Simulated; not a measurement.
# MoKRb2F6, a composed functional: a self-consistent calculation at fixed positions

Program: an electronic-structure code (development build), plane waves with its own PAW datasets. The cell matches entry 1527539 of the Crystallography Open Database, at 1.025 times its volume per atom.

## Input

Lengths are in Å, energies in eV and positions fractional. Keys for the starting density, mixing and convergence are left out.

```yaml
crystal:
  lattice:
    - [0.0, 4.49182412, 4.49182412]
    - [4.49182412, 0.0, 4.49182412]
    - [4.49182412, 4.49182412, 0.0]
  atoms:
    - { symbol: Mo, position: [0.0, 0.0, 0.0] }
    - { symbol: K, position: [0.5, 0.5, 0.5] }
    - { symbol: Rb, position: [0.25, 0.25, 0.25] }
    - { symbol: Rb, position: [0.75, 0.75, 0.75] }
    - { symbol: F, position: [0.773, 0.227, 0.227] }
    - { symbol: F, position: [0.227, 0.773, 0.227] }
    - { symbol: F, position: [0.227, 0.773, 0.773] }
    - { symbol: F, position: [0.773, 0.227, 0.773] }
    - { symbol: F, position: [0.227, 0.227, 0.773] }
    - { symbol: F, position: [0.773, 0.773, 0.227] }
kpoints:
  mp_grid: { grid: [4, 4, 4], shift: [0.0, 0.0, 0.0] }
magnetization:
  spin_polarized: false
scf:
  occupations: { method: fermi_dirac, width: 0.0321 }
  lower_state_search: "off"
hamiltonian:
  pseudopotentials: { kind: paw }
  xc:
    exchange: { pbe: { weight: 1.0, kappa: 0.766, mu: 0.2773 } }
    correlation: pbe
basis:
  ecutwfc: 420
```

## Result

- Free energy: -18028.3449 eV per cell, -1802.8345 eV per atom (its zero depends on the PAW datasets)
- Energy extrapolated to zero smearing: -18028.2889 eV per cell
- Valence electrons: 83
- k-points at the start of the run: 8
- Spin: not polarised

Electrons near each atom are the smooth valence density's integral over a sphere (radii in Å: Mo 1.40, K 1.40, Rb 1.40, F 0.96). The spheres may overlap, only waves up to 11 Å⁻¹ are summed, and the values aren't ionic charges.

| Atom | Electrons |
|---|---|
| Mo 1 | 12.90 |
| K 2 | 7.97 |
| Rb 3 | 7.44 |
| Rb 4 | 7.44 |
| F 5 | 6.72 |
| F 6 | 6.72 |
| F 7 | 6.72 |
| F 8 | 6.72 |
| F 9 | 6.72 |
| F 10 | 6.72 |

Long-wave Fourier components of the smooth valence density, as its integral over the cell times exp(-iG·r), in electrons:

| h k l | d, Å | Re | Im |
|---|---|---|---|
| 0 0 1 | 5.187 | 9.54 | 0.00 |
| 0 1 0 | 5.187 | 9.54 | 0.00 |
| 1 0 0 | 5.187 | 9.54 | 0.00 |
| 1 1 1 | 5.187 | 9.54 | 0.00 |
| 0 1 1 | 4.492 | 18.2 | 0.00 |
| 1 0 1 | 4.492 | 18.2 | 0.00 |
| 1 1 0 | 4.492 | 18.2 | 0.00 |
| 0 1 -1 | 3.176 | 11.9 | 0.00 |
| 1 0 -1 | 3.176 | 11.9 | 0.00 |
| 1 1 2 | 3.176 | 11.9 | 0.00 |
| 1 -1 0 | 3.176 | 11.9 | 0.00 |
| 1 2 1 | 3.176 | 11.9 | 0.00 |
| 2 1 1 | 3.176 | 11.9 | 0.00 |
| 0 1 2 | 2.709 | 0.91 | 0.00 |

This state isn't known to be the ground state.
